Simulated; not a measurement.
# Mg4Br8Cl, r2SCAN: a self-consistent calculation at fixed positions

Program: an electronic-structure code (development build), plane waves with its own PAW datasets. The cell is a crystal's, with a point defect. It was generated, and needn't be a real material.

## Input

Lengths are in Å, energies in eV and positions fractional. Keys for the starting density, mixing and convergence are left out.

```yaml
crystal:
  lattice:
    - [4.053576, -0.054003, -6.635208]
    - [-3.952894, 6.779208, 0.118206]
    - [3.841031, 0.047547, 6.505848]
  atoms:
    - { symbol: Mg, position: [0.999518, 0.019495, 0.99362] }
    - { symbol: Mg, position: [0.988944, 0.533418, 0.994534] }
    - { symbol: Mg, position: [0.497762, 0.996218, 0.450965] }
    - { symbol: Mg, position: [0.525594, 0.512324, 0.478625] }
    - { symbol: Br, position: [0.997441, 0.303811, 0.232521] }
    - { symbol: Br, position: [0.014176, 0.841544, 0.29048] }
    - { symbol: Br, position: [0.560864, 0.331839, 0.819046] }
    - { symbol: Br, position: [0.510867, 0.824647, 0.739014] }
    - { symbol: Br, position: [0.478957, 0.199079, 0.204571] }
    - { symbol: Br, position: [0.44691, 0.675705, 0.205725] }
    - { symbol: Br, position: [0.984867, 0.1906, 0.722249] }
    - { symbol: Br, position: [0.938909, 0.645073, 0.669333] }
    - { symbol: Cl, position: [0.725358, 5.7e-05, 0.268107] }
kpoints:
  mp_grid: { grid: [3, 3, 3], shift: [0.5, 0.0, 0.0] }
magnetization:
  spin_polarized: false
scf:
  occupations: { method: fermi_dirac, width: 0.025 }
  lower_state_search: "off"
hamiltonian:
  pseudopotentials: { kind: paw }
  xc: r2scan
basis:
  ecutwfc: 500
```

## Result

- Free energy: -31147.4998 eV per cell, -2395.9615 eV per atom (its zero depends on the PAW datasets)
- Energy extrapolated to zero smearing: -31147.4897 eV per cell
- Valence electrons: 103
- k-points at the start of the run: 14
- Spin: not polarised

Electrons near each atom are the smooth valence density's integral over a sphere (radii in Å: Mg 1.40, Br 1.40, Cl 1.28). The spheres may overlap, only waves up to 11 Å⁻¹ are summed, and the values aren't ionic charges.

| Atom | Electrons |
|---|---|
| Mg 1 | 8.69 |
| Mg 2 | 8.72 |
| Mg 3 | 8.71 |
| Mg 4 | 8.78 |
| Br 5 | 6.10 |
| Br 6 | 6.08 |
| Br 7 | 6.08 |
| Br 8 | 6.09 |
| Br 9 | 6.14 |
| Br 10 | 6.16 |
| Br 11 | 6.11 |
| Br 12 | 6.13 |
| Cl 13 | 6.23 |

Long-wave Fourier components of the smooth valence density, as its integral over the cell times exp(-iG·r), in electrons:

| h k l | d, Å | Re | Im |
|---|---|---|---|
| 0 1 0 | 6.775 | 5.02 | -0.09 |
| 1 0 -1 | 6.567 | 27.2 | -6.63 |
| 1 -1 0 | 6.146 | -1.76 | 3.89 |
| 1 0 0 | 6.100 | -0.51 | 9.96 |
| 0 0 1 | 6.000 | 0.42 | -9.54 |
| 0 1 -1 | 5.968 | -1.33 | 2.88 |
| 1 -1 -1 | 4.753 | -4.90 | -1.34 |
| 1 1 -1 | 4.679 | -5.72 | 2.68 |
| 1 -1 1 | 3.946 | 4.44 | 0.34 |
| 1 -2 0 | 3.789 | 0.12 | 11.3 |
| 1 1 0 | 3.757 | 0.80 | 0.12 |
| 0 1 1 | 3.752 | -1.08 | -10.9 |
| 2 -1 -1 | 3.747 | 1.66 | -4.05 |
| 0 2 -1 | 3.728 | -2.59 | 2.43 |

This state isn't known to be the ground state.
